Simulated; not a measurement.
# Ga3Ni5, r2SCAN0: a self-consistent calculation at fixed positions

Program: an electronic-structure code (development build), plane waves with its own PAW datasets. The cell matches entry 1523251 of the Crystallography Open Database, at 1.022 times its volume per atom.

## Input

Lengths are in Å, energies in eV and positions fractional. Keys for the starting density, mixing and convergence are left out.

```yaml
crystal:
  lattice:
    - [3.793089, 3.385067, 0.0]
    - [3.793089, -3.385067, 0.0]
    - [0.0, 0.0, -3.798126]
  atoms:
    - { symbol: Ga, position: [0.264, 0.264, 0.5] }
    - { symbol: Ga, position: [0.736, 0.736, 0.5] }
    - { symbol: Ga, position: [0.0, 0.0, 0.0] }
    - { symbol: Ni, position: [0.242, 0.758, 0.5] }
    - { symbol: Ni, position: [0.758, 0.242, 0.5] }
    - { symbol: Ni, position: [0.5, 0.5, 0.0] }
    - { symbol: Ni, position: [0.5, 0.0, 0.0] }
    - { symbol: Ni, position: [0.0, 0.5, 0.0] }
kpoints:
  mp_grid: { grid: [2, 2, 3], shift: [0, 0, 0] }
magnetization:
  spin_polarized: false
scf:
  occupations: { method: fermi_dirac }
hamiltonian:
  pseudopotentials: { kind: paw }
  xc: r2scan0
basis:
  ecutwfc: 500
```

## Result

The hybrid ran on the mesh above. Its free energy and density were then corrected to a 4×4×5 mesh, by adding the change that an r2SCAN run showed between the two meshes.

- Free energy: -40580.7985 eV per cell, -5072.5998 eV per atom (its zero depends on the PAW datasets)
- Valence electrons: 129
- k-points at the start of the run: 6
- Spin: not polarised

Electrons near each atom are the smooth valence density's integral over a sphere (radii in Å: Ga 1.40, Ni 1.38). The spheres may overlap, only waves up to 11 Å⁻¹ are summed, and the values aren't ionic charges.

| Atom | Electrons |
|---|---|
| Ga 1 | 12.27 |
| Ga 2 | 12.27 |
| Ga 3 | 12.31 |
| Ni 4 | 17.87 |
| Ni 5 | 17.87 |
| Ni 6 | 17.82 |
| Ni 7 | 17.88 |
| Ni 8 | 17.88 |

Long-wave Fourier components of the smooth valence density, as its integral over the cell times exp(-iG·r), in electrons:

| h k l | d, Å | Re | Im |
|---|---|---|---|
| 0 1 0 | 5.051 | -5.39 | 0.00 |
| 1 0 0 | 5.051 | -5.39 | 0.00 |
| 0 0 1 | 3.798 | 4.95 | 0.00 |
| 1 1 0 | 3.793 | 5.28 | 0.00 |
| 1 -1 0 | 3.385 | -14.3 | 0.00 |
| 0 1 1 | 3.036 | -4.42 | 0.00 |
| 0 1 -1 | 3.036 | -4.42 | 0.00 |
| 1 0 1 | 3.036 | -4.42 | 0.00 |
| 1 0 -1 | 3.036 | -4.42 | 0.00 |
| 1 1 1 | 2.684 | -13.5 | 0.00 |
| 1 1 -1 | 2.684 | -13.5 | 0.00 |
| 1 -1 1 | 2.527 | 4.12 | 0.00 |
| 1 -1 -1 | 2.527 | 4.12 | 0.00 |
| 0 2 0 | 2.526 | 4.64 | 0.00 |

This state isn't known to be the ground state.
